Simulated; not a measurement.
# Fe2B8, PBE: a self-consistent calculation at fixed positions

Program: an electronic-structure code (development build), plane waves with its own PAW datasets. The cell is strained, with displaced atoms. It was generated, and needn't be a real material.

## Input

Lengths are in Å, energies in eV and positions fractional. Keys for the starting density, mixing and convergence are left out.

```yaml
crystal:
  lattice:
    - [4.533887, 0.009385, 0.000223]
    - [0.01086, 5.259662, 0.011344]
    - [0.000146, 0.006421, 2.970663]
  atoms:
    - { symbol: Fe, position: [0.988447, 0.982711, 0.93993] }
    - { symbol: Fe, position: [0.491412, 0.525634, 0.533709] }
    - { symbol: B, position: [0.265392, 0.317409, 0.961238] }
    - { symbol: B, position: [0.760801, 0.65532, 0.0029] }
    - { symbol: B, position: [0.746164, 0.191487, 0.518544] }
    - { symbol: B, position: [0.278024, 0.783027, 0.529899] }
    - { symbol: B, position: [0.350485, 0.118751, 0.536276] }
    - { symbol: B, position: [0.634431, 0.874654, 0.451397] }
    - { symbol: B, position: [0.845571, 0.381712, 0.031714] }
    - { symbol: B, position: [0.167822, 0.642275, 0.938792] }
kpoints:
  mp_grid: { grid: [4, 4, 6], shift: [0.5, 0.0, 0.0] }
magnetization:
  spin_polarized: false
scf:
  occupations: { method: fermi_dirac }
  lower_state_search: "off"
hamiltonian:
  pseudopotentials: { kind: paw }
  xc: pbe
basis:
  ecutwfc: 420
```

## Result

- Free energy: -10206.6475 eV per cell, -1020.6648 eV per atom (its zero depends on the PAW datasets)
- Energy extrapolated to zero smearing: -10206.5808 eV per cell
- Valence electrons: 56
- k-points at the start of the run: 48
- Spin: not polarised

Electrons near each atom are the smooth valence density's integral over a sphere (radii in Å: Fe 1.40, B 1.15). The spheres may overlap, only waves up to 11 Å⁻¹ are summed, and the values aren't ionic charges.

| Atom | Electrons |
|---|---|
| Fe 1 | 16.92 |
| Fe 2 | 17.67 |
| B 3 | 3.36 |
| B 4 | 3.69 |
| B 5 | 3.38 |
| B 6 | 4.26 |
| B 7 | 3.37 |
| B 8 | 3.49 |
| B 9 | 3.53 |
| B 10 | 3.75 |

Long-wave Fourier components of the smooth valence density, as its integral over the cell times exp(-iG·r), in electrons:

| h k l | d, Å | Re | Im |
|---|---|---|---|
| 0 1 0 | 5.260 | -0.69 | 4.10 |
| 1 0 0 | 4.534 | -0.92 | 0.07 |
| 1 1 0 | 3.441 | 22.2 | 0.54 |
| 1 -1 0 | 3.427 | 21.0 | 2.11 |
| 0 0 1 | 2.971 | -0.60 | 7.63 |
| 0 2 0 | 2.630 | 17.3 | -1.65 |
| 0 1 1 | 2.591 | 14.4 | 0.84 |
| 0 1 -1 | 2.582 | 15.8 | -2.19 |
| 1 0 1 | 2.485 | 22.9 | 3.09 |
| 1 0 -1 | 2.485 | 20.5 | -0.24 |
| 1 2 0 | 2.279 | -0.35 | 5.79 |
| 1 -2 0 | 2.271 | 1.07 | -4.11 |
| 2 0 0 | 2.267 | 14.4 | 3.03 |
| 1 1 1 | 2.252 | -2.44 | 8.21 |

This state isn't known to be the ground state.
